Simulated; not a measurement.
# Al2S8P2, BLYP: a self-consistent calculation at fixed positions

Program: an electronic-structure code (development build), plane waves with its own PAW datasets. The cell is a known structure type with other elements put in, at an estimated volume, with no exact symmetry. It was generated, and needn't be a real material. It carries a charge of +2 e.

## Input

Lengths are in Å, energies in eV and positions fractional. Keys for the starting density, mixing and convergence are left out.

```yaml
crystal:
  lattice:
    - [5.38304783, 0.01674849, 0.00959326]
    - [0.01692708, 5.4647114, -0.00472411]
    - [0.0154757, -0.00754003, 8.6597058]
  atoms:
    - { symbol: Al, position: [0.457645, 0.978165, 0.509307] }
    - { symbol: S, position: [0.19158, 0.266619, 0.12805] }
    - { symbol: S, position: [0.840688, 0.744143, 0.120867] }
    - { symbol: S, position: [0.197457, 0.724438, 0.847074] }
    - { symbol: S, position: [0.8229, 0.223795, 0.892079] }
    - { symbol: Al, position: [0.026105, 0.013345, 0.9773] }
    - { symbol: S, position: [0.737118, 0.760979, 0.609218] }
    - { symbol: S, position: [0.249372, 0.212607, 0.633331] }
    - { symbol: S, position: [0.792685, 0.225932, 0.373292] }
    - { symbol: S, position: [0.220376, 0.803825, 0.372244] }
    - { symbol: P, position: [0.029291, 0.53001, 0.019792] }
    - { symbol: P, position: [0.967515, 0.014688, 0.514686] }
kpoints:
  mp_grid: { grid: [4, 4, 2], shift: [0.0, 0.0, 0.5] }
magnetization:
  spin_polarized: false
scf:
  occupations: { method: fermi_dirac, width: 0.0728 }
  lower_state_search: "off"
hamiltonian:
  pseudopotentials: { kind: paw }
  xc: blyp
total_charge: 2
basis:
  ecutwfc: 420
```

## Result

- Free energy: -9861.5834 eV per cell, -821.7986 eV per atom (its zero depends on the PAW datasets)
- Energy extrapolated to zero smearing: -9861.5093 eV per cell
- Valence electrons: 62
- k-points at the start of the run: 16
- Spin: not polarised

Electrons near each atom are the smooth valence density's integral over a sphere (radii in Å: Al 1.40, S 1.32, P 1.39). The spheres may overlap, only waves up to 11 Å⁻¹ are summed, and the values aren't ionic charges.

| Atom | Electrons |
|---|---|
| Al 1 | 3.27 |
| S 2 | 5.61 |
| S 3 | 5.81 |
| S 4 | 5.46 |
| S 5 | 5.57 |
| Al 6 | 3.86 |
| S 7 | 5.46 |
| S 8 | 5.45 |
| S 9 | 5.42 |
| S 10 | 5.47 |
| P 11 | 6.05 |
| P 12 | 5.56 |

Long-wave Fourier components of the smooth valence density, as the integral over the cell of the density times exp(-iG·r), in electrons:

| h k l | d, Å | Re | Im |
|---|---|---|---|
| 0 0 1 | 8.660 | -0.37 | 0.27 |
| 0 1 0 | 5.465 | 6.50 | 0.32 |
| 1 0 0 | 5.383 | 16.3 | -1.41 |
| 0 1 -1 | 4.625 | -8.04 | -1.30 |
| 0 1 1 | 4.618 | -9.08 | 0.16 |
| 1 0 1 | 4.579 | 7.35 | -2.66 |
| 1 0 -1 | 4.564 | 5.83 | 1.09 |
| 0 0 2 | 4.330 | 8.10 | -1.03 |
| 1 1 0 | 3.847 | 0.25 | 0.22 |
| 1 -1 0 | 3.823 | 0.23 | 0.97 |
| 1 1 1 | 3.517 | -2.51 | 2.64 |
| 1 1 -1 | 3.514 | -2.46 | 2.65 |
| 1 -1 1 | 3.502 | -4.06 | 1.39 |
| 1 -1 -1 | 3.493 | -2.05 | -0.20 |

This state isn't known to be the ground state.
